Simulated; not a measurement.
# CuC2N2S2, PBE: a self-consistent calculation at fixed positions

Program: an electronic-structure code (development build), plane waves with its own PAW datasets. The cell is a slab in vacuum. It was generated, and needn't be a real material.

## Input

Lengths are in Å, energies in eV and positions fractional. Keys for the starting density, mixing and convergence are left out.

```yaml
crystal:
  lattice:
    - [6.425993, 0.0, 0.0]
    - [0.970236, -5.451988, 0.0]
    - [0.0, 0.0, 13.088453]
  atoms:
    - { symbol: Cu, position: [0.030364, 0.103246, 0.155334] }
    - { symbol: C, position: [0.797883, 0.667419, 0.209481] }
    - { symbol: C, position: [0.205625, 0.531599, 0.069496] }
    - { symbol: "N", position: [0.153084, 0.34418, 0.093157] }
    - { symbol: "N", position: [0.846624, 0.859127, 0.192929] }
    - { symbol: S, position: [0.756992, 0.38634, 0.231975] }
    - { symbol: S, position: [0.265956, 0.816752, 0.047757] }
kpoints:
  mp_grid: { grid: [3, 4, 1], shift: [0.0, 0.5, 0.0] }
magnetization:
  spin_polarized: false
scf:
  occupations: { method: fermi_dirac }
  lower_state_search: "off"
hamiltonian:
  pseudopotentials: { kind: paw }
  xc: pbe
basis:
  ecutwfc: 420
```

## Result

- Free energy: -9696.8126 eV per cell, -1385.2589 eV per atom (its zero depends on the PAW datasets)
- Energy extrapolated to zero smearing: -9696.7801 eV per cell
- Valence electrons: 49
- k-points at the start of the run: 6
- Spin: not polarised

Electrons near each atom are the smooth valence density's integral over a sphere (radii in Å: Cu 1.40, C 1.06, N 1.02, S 1.32). The spheres may overlap, only waves up to 11 Å⁻¹ are summed, and the values aren't ionic charges.

| Atom | Electrons |
|---|---|
| Cu 1 | 18.77 |
| C 2 | 4.79 |
| C 3 | 4.66 |
| N 4 | 5.34 |
| N 5 | 5.30 |
| S 6 | 5.60 |
| S 7 | 5.46 |

Long-wave Fourier components of the smooth valence density, as the integral over the cell of the density times exp(-iG·r), in electrons:

| h k l | d, Å | Re | Im |
|---|---|---|---|
| 0 0 1 | 13.088 | 26.9 | -35.5 |
| 0 0 2 | 6.544 | -9.78 | -32.0 |
| 1 0 0 | 6.327 | 24.2 | -3.28 |
| 1 0 1 | 5.696 | 17.0 | -28.9 |
| 1 0 -1 | 5.696 | 9.45 | 9.62 |
| 0 1 0 | 5.452 | 7.56 | -5.93 |
| 0 1 1 | 5.033 | -1.42 | -9.46 |
| 0 1 -1 | 5.033 | 10.8 | 4.02 |
| 1 0 2 | 4.549 | -13.7 | -34.3 |
| 1 0 -2 | 4.549 | -1.63 | 5.15 |
| 1 1 0 | 4.542 | 8.72 | -11.3 |
| 0 0 3 | 4.363 | -20.7 | -5.73 |
| 1 1 1 | 4.291 | -4.48 | -11.5 |
| 1 1 -1 | 4.291 | 14.4 | 1.06 |

This state isn't known to be the ground state.
